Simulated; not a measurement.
# Li6Cu2S4, r2SCAN: a self-consistent calculation at fixed positions

Program: an electronic-structure code (development build), plane waves with its own PAW datasets. The cell is a known structure type with other elements put in, at an estimated volume. It was generated, and needn't be a real material.

## Input

Lengths are in Å, energies in eV and positions fractional. Keys for the starting density, mixing and convergence are left out.

```yaml
crystal:
  lattice:
    - [0.0, 0.0, 6.139642]
    - [5.638798, 0.0, 0.0]
    - [2.819399, 5.516226, -3.069821]
  atoms:
    - { symbol: Li, position: [0.48, 0.77, 0.46] }
    - { symbol: Li, position: [0.02, 0.23, 0.54] }
    - { symbol: Li, position: [0.52, 0.23, 0.54] }
    - { symbol: Li, position: [0.98, 0.77, 0.46] }
    - { symbol: Li, position: [0.25, 0.5, 0.0] }
    - { symbol: Li, position: [0.75, 0.5, 0.0] }
    - { symbol: Cu, position: [0.0, 0.0, 0.0] }
    - { symbol: Cu, position: [0.5, 0.0, 0.0] }
    - { symbol: S, position: [0.14053, 0.15197, 0.28106] }
    - { symbol: S, position: [0.85947, 0.84803, 0.71894] }
    - { symbol: S, position: [0.35947, 0.43303, 0.71894] }
    - { symbol: S, position: [0.64053, 0.56697, 0.28106] }
kpoints:
  mp_grid: { grid: [4, 4, 3], shift: [0.0, 0.5, 0.0] }
magnetization:
  spin_polarized: false
scf:
  occupations: { method: gaussian, width: 0.2736 }
  lower_state_search: "off"
hamiltonian:
  pseudopotentials: { kind: paw }
  xc: r2scan
basis:
  ecutwfc: 500
```

## Result

- Free energy: -18130.3493 eV per cell, -1510.8624 eV per atom (its zero depends on the PAW datasets)
- Energy extrapolated to zero smearing: -18130.3493 eV per cell
- Valence electrons: 80
- k-points at the start of the run: 24
- Spin: not polarised

Electrons near each atom are the smooth valence density's integral over a sphere (radii in Å: Li 1.40, Cu 1.40, S 1.32). The spheres may overlap, only waves up to 11 Å⁻¹ are summed, and the values aren't ionic charges.

| Atom | Electrons |
|---|---|
| Li 1 | 2.93 |
| Li 2 | 2.93 |
| Li 3 | 2.93 |
| Li 4 | 2.93 |
| Li 5 | 2.85 |
| Li 6 | 2.85 |
| Cu 7 | 18.48 |
| Cu 8 | 18.48 |
| S 9 | 5.45 |
| S 10 | 5.45 |
| S 11 | 5.45 |
| S 12 | 5.45 |

Long-wave Fourier components of the smooth valence density, as its integral over the cell times exp(-iG·r), in electrons:

| h k l | d, Å | Re | Im |
|---|---|---|---|
| 0 0 1 | 5.516 | 26.4 | 0.00 |
| 0 1 0 | 5.021 | 27.5 | 0.00 |
| 0 1 1 | 5.021 | 27.5 | 0.00 |
| 1 1 1 | 3.318 | -12.0 | 0.00 |
| 1 1 -1 | 3.318 | 12.0 | 0.00 |
| 1 -1 0 | 3.318 | 12.0 | 0.00 |
| 1 -1 -2 | 3.318 | -12.0 | 0.00 |
| 0 1 2 | 3.080 | 25.6 | 0.00 |
| 0 1 -1 | 3.080 | 25.6 | 0.00 |
| 2 0 -1 | 3.070 | 29.3 | 0.00 |
| 0 2 1 | 2.819 | 30.9 | 0.00 |
| 0 0 2 | 2.758 | 29.4 | 0.00 |
| 2 0 0 | 2.682 | 29.3 | 0.00 |
| 2 0 -2 | 2.682 | 29.3 | 0.00 |

This state isn't known to be the ground state.
